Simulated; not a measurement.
# DyN, r2SCAN +U with spin-orbit coupling: a self-consistent calculation at fixed positions

Program: an electronic-structure code (development build), plane waves with its own PAW datasets. The cell is a known structure type with other elements put in, at an estimated volume. It was generated, and needn't be a real material.

## Input

Lengths are in Å, energies in eV and positions fractional. Keys for the starting density, mixing and convergence are left out.

```yaml
crystal:
  lattice:
    - [0.0, 2.39215992, 2.39215992]
    - [2.39215992, 0.0, 2.39215992]
    - [2.39215992, 2.39215992, 0.0]
  atoms:
    - { symbol: Dy, position: [0.0, 0.0, 0.0] }
    - { symbol: "N", position: [0.5, 0.5, 0.5] }
kpoints:
  mp_grid: { grid: [6, 6, 6], shift: [0.0, 0.0, 0.0] }
magnetization:
  noncollinear: true
  spin_orbit: true
scf:
  occupations: { method: fermi_dirac }
hamiltonian:
  pseudopotentials: { kind: paw_fr }
  xc: r2scan
  hubbard:
    projectors: all-electron-ortho-atomic
    sites: [{ species: Dy, l: f, u_eff: 2.68 }]
basis:
  ecutwfc: 500
```

## Result

- Free energy: -10980.5350 eV per cell, -5490.2675 eV per atom (its zero depends on the PAW datasets)
- Energy extrapolated to zero smearing: -10980.4724 eV per cell
- Valence electrons: 25
- k-points at the start of the run: 112 (the crystal's symmetry wasn't imposed)
- Spin: spinor wavefunctions, with every site's spin moment under 0.01 μB

Electrons near each atom are the smooth valence density's integral over a sphere (radii in Å: Dy 1.40, N 1.02). The spheres may overlap, only waves up to 11 Å⁻¹ are summed, and the values aren't ionic charges.

| Atom | Electrons |
|---|---|
| Dy 1 | 18.04 |
| N 2 | 4.93 |

Eigenvalues of the Hubbard occupation matrices (spin and orbital together):

- Dy 1 4f: 0.02 0.02 0.03 0.03 0.54 0.54 0.99 0.99 1.00 1.00 1.00 1.00 1.00 1.00

Long-wave Fourier components of the smooth valence density, as its integral over the cell times exp(-iG·r), in electrons:

| h k l | d, Å | Re | Im |
|---|---|---|---|
| 0 0 1 | 2.762 | 8.53 | 0.00 |
| 0 1 0 | 2.762 | 8.53 | 0.00 |
| 1 0 0 | 2.762 | 8.53 | 0.00 |
| 1 1 1 | 2.762 | 8.53 | 0.00 |
| 0 1 1 | 2.392 | 13.2 | 0.00 |
| 1 0 1 | 2.392 | 13.2 | 0.00 |
| 1 1 0 | 2.392 | 13.2 | 0.00 |
| 0 1 -1 | 1.692 | 8.10 | 0.00 |
| 1 0 -1 | 1.692 | 8.08 | 0.00 |
| 1 1 2 | 1.692 | 8.08 | 0.00 |
| 1 -1 0 | 1.692 | 8.08 | 0.00 |
| 1 2 1 | 1.692 | 8.08 | 0.00 |
| 2 1 1 | 1.692 | 8.08 | 0.00 |
| 0 1 2 | 1.442 | 4.15 | 0.00 |

A later search on this cell and these settings reached a state 2793 meV per atom lower, so the state above isn't the ground state. An open f shell has many self-consistent states, and a run often ends in a higher one.
